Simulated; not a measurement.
# F6KMoCe2, PBE: a self-consistent calculation at fixed positions

Program: an electronic-structure code (development build), plane waves with its own PAW datasets. The cell is a known structure type with other elements put in, at an estimated volume. It was generated, and needn't be a real material.

## Input

Lengths are in Å, energies in eV and positions fractional. Keys for the starting density, mixing and convergence are left out.

```yaml
crystal:
  lattice:
    - [0.0, 4.273779, 4.273779]
    - [4.273779, 0.0, 4.273779]
    - [4.273779, 4.273779, 0.0]
  atoms:
    - { symbol: F, position: [0.785, 0.215, 0.215] }
    - { symbol: F, position: [0.215, 0.785, 0.215] }
    - { symbol: F, position: [0.215, 0.785, 0.785] }
    - { symbol: F, position: [0.785, 0.215, 0.785] }
    - { symbol: F, position: [0.215, 0.215, 0.785] }
    - { symbol: F, position: [0.785, 0.785, 0.215] }
    - { symbol: K, position: [0.5, 0.5, 0.5] }
    - { symbol: Mo, position: [0.0, 0.0, 0.0] }
    - { symbol: Ce, position: [0.25, 0.25, 0.25] }
    - { symbol: Ce, position: [0.75, 0.75, 0.75] }
kpoints:
  mp_grid: { grid: [4, 4, 4], shift: [0.0, 0.0, 0.0] }
magnetization:
  spin_polarized: true
scf:
  occupations: { method: fermi_dirac, width: 0.1135 }
hamiltonian:
  pseudopotentials: { kind: paw }
  xc: pbe
basis:
  ecutwfc: 420
```

## Result

- Free energy: -24494.5461 eV per cell, -2449.4546 eV per atom (its zero depends on the PAW datasets)
- Energy extrapolated to zero smearing: -24494.2402 eV per cell
- Valence electrons: 89
- k-points at the start of the run: 8
- Spin: collinear
- Total spin moment of the cell: about 2.7 μB

Electrons near each atom are the smooth valence density's integral over a sphere (radii in Å: F 0.96, K 1.40, Mo 1.40, Ce 1.40). The spheres may overlap, only waves up to 11 Å⁻¹ are summed, and the values aren't ionic charges. The spin moments are the program's own, from other spheres that don't overlap.

| Atom | Electrons | Spin moment, μB |
|---|---|---|
| F 1 | 6.82 | -0.03 |
| F 2 | 6.82 | -0.03 |
| F 3 | 6.82 | -0.03 |
| F 4 | 6.82 | -0.03 |
| F 5 | 6.82 | -0.03 |
| F 6 | 6.82 | -0.03 |
| K 7 | 8.03 | 0.01 |
| Mo 8 | 14.90 | -1.12 |
| Ce 9 | 9.41 | 1.77 |
| Ce 10 | 9.41 | 1.77 |

Long-wave Fourier components of the smooth valence density, as its integral over the cell times exp(-iG·r), in electrons:

| h k l | d, Å | Re | Im |
|---|---|---|---|
| 0 0 1 | 4.935 | 12.3 | 0.00 |
| 0 1 0 | 4.935 | 12.3 | 0.00 |
| 1 0 0 | 4.935 | 12.3 | 0.00 |
| 1 1 1 | 4.935 | 12.3 | 0.00 |
| 0 1 1 | 4.274 | 15.7 | 0.00 |
| 1 0 1 | 4.274 | 15.7 | 0.00 |
| 1 1 0 | 4.274 | 15.7 | 0.00 |
| 0 1 -1 | 3.022 | 13.5 | 0.00 |
| 1 0 -1 | 3.022 | 13.5 | 0.00 |
| 1 1 2 | 3.022 | 13.5 | 0.00 |
| 1 2 1 | 3.022 | 13.5 | 0.00 |
| 1 -1 0 | 3.022 | 13.5 | 0.00 |
| 2 1 1 | 3.022 | 13.5 | 0.00 |
| 0 1 2 | 2.577 | 0.50 | 0.00 |

This state isn't known to be the ground state. An open f shell has many self-consistent states, and a run often ends in a higher one.
